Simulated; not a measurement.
# Bi2Er2, a composed functional +U: a self-consistent calculation at fixed positions

Program: an electronic-structure code (development build), plane waves with its own PAW datasets. The cell is strained, with displaced atoms. It was generated, and needn't be a real material.

## Input

Lengths are in Å, energies in eV and positions fractional. Keys for the starting density, mixing and convergence are left out.

```yaml
crystal:
  lattice:
    - [-3.156915, 0.023699, 3.069021]
    - [3.262814, 0.121783, 3.174919]
    - [0.098084, 5.989186, 0.145481]
  atoms:
    - { symbol: Bi, position: [0.027482, 0.011321, 0.983978] }
    - { symbol: Bi, position: [0.512661, 0.46982, 0.423657] }
    - { symbol: Er, position: [0.01223, 0.002172, 0.447318] }
    - { symbol: Er, position: [0.502347, 0.52639, 0.984205] }
kpoints:
  mp_grid: { grid: [4, 4, 3], shift: [0.0, 0.5, 0.0] }
magnetization:
  spin_polarized: false
scf:
  occupations: { method: gaussian, width: 0.1491 }
hamiltonian:
  pseudopotentials: { kind: paw }
  xc: { exchange: r2scan, correlation: pbesol }
  hubbard:
    projectors: atomic
    sites: [{ species: Er, l: f, u: 5.09, j: 0.62 }]
basis:
  ecutwfc: 500
```

## Result

- Free energy: -49067.3724 eV per cell, -12266.8431 eV per atom (its zero depends on the PAW datasets)
- Energy extrapolated to zero smearing: -49067.3449 eV per cell
- Valence electrons: 74
- k-points at the start of the run: 24
- Spin: not polarised

Electrons near each atom are the smooth valence density's integral over a sphere (radii in Å: Bi 1.40, Er 1.40). The spheres may overlap, only waves up to 11 Å⁻¹ are summed, and the values aren't ionic charges.

| Atom | Electrons |
|---|---|
| Bi 1 | 13.14 |
| Bi 2 | 13.17 |
| Er 3 | 20.05 |
| Er 4 | 20.10 |

Eigenvalues of the Hubbard occupation matrices (for one spin):

- Er 3 4f: 0.00 0.94 0.95 0.97 1.00 1.00 1.00
- Er 4 4f: 0.00 0.94 0.95 0.97 1.00 1.00 1.00

Long-wave Fourier components of the smooth valence density, as its integral over the cell times exp(-iG·r), in electrons:

| h k l | d, Å | Re | Im |
|---|---|---|---|
| 0 0 1 | 5.982 | 2.32 | -8.96 |
| 0 1 0 | 4.545 | 0.41 | -0.22 |
| 1 0 0 | 4.401 | -0.18 | -2.12 |
| 0 1 1 | 3.720 | -14.5 | 2.33 |
| 1 0 1 | 3.566 | -13.5 | -2.40 |
| 0 1 -1 | 3.526 | -12.3 | 5.32 |
| 1 0 -1 | 3.525 | -13.6 | 0.68 |
| 1 -1 0 | 3.207 | 46.9 | -1.80 |
| 1 1 0 | 3.118 | 45.8 | -5.12 |
| 0 0 2 | 2.991 | 37.9 | 19.8 |
| 1 -1 -1 | 2.863 | 2.92 | 9.80 |
| 1 1 1 | 2.820 | 1.53 | -9.63 |
| 1 -1 1 | 2.792 | 0.23 | -1.81 |
| 1 1 -1 | 2.713 | 0.73 | 2.01 |

This state isn't known to be the ground state.
